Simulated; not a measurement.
# AuCd, r2SCAN: a self-consistent calculation at fixed positions

Program: an electronic-structure code (development build), plane waves with its own PAW datasets. The cell is a known structure type with other elements put in, then strained and with its atoms displaced. It was generated, and needn't be a real material.

## Input

Lengths are in Å, energies in eV and positions fractional. Keys for the starting density, mixing and convergence are left out.

```yaml
crystal:
  lattice:
    - [3.489197, 0.026792, -0.011648]
    - [0.026792, 3.533746, -0.006413]
    - [-0.011648, -0.006413, 3.511241]
  atoms:
    - { symbol: Au, position: [0.948321, 0.963786, 0.119891] }
    - { symbol: Cd, position: [0.552713, 0.566596, 0.501443] }
kpoints:
  mp_grid: { grid: [5, 5, 5], shift: [0.5, 0.0, 0.0] }
magnetization:
  spin_polarized: false
scf:
  occupations: { method: fermi_dirac }
  lower_state_search: "off"
hamiltonian:
  pseudopotentials: { kind: paw }
  xc: r2scan
basis:
  ecutwfc: 500
```

## Result

- Free energy: -21431.2968 eV per cell, -10715.6484 eV per atom (its zero depends on the PAW datasets)
- Energy extrapolated to zero smearing: -21431.2794 eV per cell
- Valence electrons: 39
- k-points at the start of the run: 63
- Spin: not polarised

Electrons near each atom are the smooth valence density's integral over a sphere (radii in Å: Au 1.40, Cd 1.40). The spheres may overlap, only waves up to 11 Å⁻¹ are summed, and the values aren't ionic charges.

| Atom | Electrons |
|---|---|
| Au 1 | 17.89 |
| Cd 2 | 18.81 |

Long-wave Fourier components of the smooth valence density, as its integral over the cell times exp(-iG·r), in electrons:

| h k l | d, Å | Re | Im |
|---|---|---|---|
| 0 1 0 | 3.533 | -0.54 | 9.07 |
| 0 0 1 | 3.511 | -5.10 | -9.00 |
| 1 0 0 | 3.489 | -1.40 | 9.04 |
| 1 1 0 | 2.502 | 16.8 | -2.84 |
| 0 1 -1 | 2.495 | 16.0 | 3.42 |
| 0 1 1 | 2.486 | 18.9 | -9.66 |
| 1 0 -1 | 2.483 | 15.5 | 4.81 |
| 1 0 1 | 2.467 | 19.6 | -7.82 |
| 1 -1 0 | 2.464 | 21.0 | 1.93 |
| 1 1 -1 | 2.045 | -5.15 | 13.5 |
| 1 1 1 | 2.030 | 0.25 | 5.06 |
| 1 -1 -1 | 2.019 | -4.61 | 4.50 |
| 1 -1 1 | 2.015 | -3.67 | -5.11 |
| 0 2 0 | 1.767 | 10.3 | -3.34 |

This state isn't known to be the ground state.
